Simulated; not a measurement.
# Pb2Pt2, a composed functional: a self-consistent calculation at fixed positions

Program: an electronic-structure code (development build), plane waves with its own PAW datasets. The cell is strained, with displaced atoms. It was generated, and needn't be a real material.

## Input

Lengths are in Å, energies in eV and positions fractional. Keys for the starting density, mixing and convergence are left out.

```yaml
crystal:
  lattice:
    - [4.263121, -0.025653, -0.102469]
    - [-2.153776, 3.754613, 0.022046]
    - [-0.131574, -0.043276, 5.401897]
  atoms:
    - { symbol: Pb, position: [0.010127, 0.014754, 0.010556] }
    - { symbol: Pb, position: [0.980403, 0.004611, 0.48894] }
    - { symbol: Pt, position: [0.328527, 0.662233, 0.267381] }
    - { symbol: Pt, position: [0.684178, 0.350511, 0.753128] }
kpoints:
  mp_grid: { grid: [5, 5, 4], shift: [0.0, 0.0, 0.5] }
magnetization:
  spin_polarized: false
scf:
  occupations: { method: fermi_dirac }
  lower_state_search: "off"
hamiltonian:
  pseudopotentials: { kind: paw }
  xc: { exchange: { pbe: 0.87, rpbe: 0.13 }, correlation: pbe }
basis:
  ecutwfc: 420
```

## Result

- Free energy: -48864.0357 eV per cell, -12216.0089 eV per atom (its zero depends on the PAW datasets)
- Energy extrapolated to zero smearing: -48863.9978 eV per cell
- Valence electrons: 64
- k-points at the start of the run: 50
- Spin: not polarised

Electrons near each atom are the smooth valence density's integral over a sphere (radii in Å: Pb 1.40, Pt 1.40). The spheres may overlap, only waves up to 11 Å⁻¹ are summed, and the values aren't ionic charges.

| Atom | Electrons |
|---|---|
| Pb 1 | 12.29 |
| Pb 2 | 12.34 |
| Pt 3 | 17.03 |
| Pt 4 | 16.94 |

Long-wave Fourier components of the smooth valence density, as its integral over the cell times exp(-iG·r), in electrons:

| h k l | d, Å | Re | Im |
|---|---|---|---|
| 0 0 1 | 5.397 | -1.36 | -1.42 |
| 0 1 0 | 3.741 | 3.68 | -0.52 |
| 1 -1 0 | 3.722 | 5.02 | 1.63 |
| 1 0 0 | 3.682 | 6.61 | 0.97 |
| 1 0 -1 | 3.115 | 20.6 | 0.11 |
| 1 -1 -1 | 3.114 | -18.9 | -1.10 |
| 0 1 -1 | 3.098 | -18.0 | 0.11 |
| 0 1 1 | 3.051 | 18.7 | -3.48 |
| 1 -1 1 | 3.016 | 19.5 | -3.21 |
| 1 0 1 | 2.973 | -18.8 | -0.38 |
| 0 0 2 | 2.698 | -6.19 | 2.56 |
| 1 0 -2 | 2.230 | 15.6 | 0.76 |
| 1 -1 -2 | 2.221 | 18.7 | 2.00 |
| 0 1 -2 | 2.206 | 19.3 | 0.20 |

This state isn't known to be the ground state.
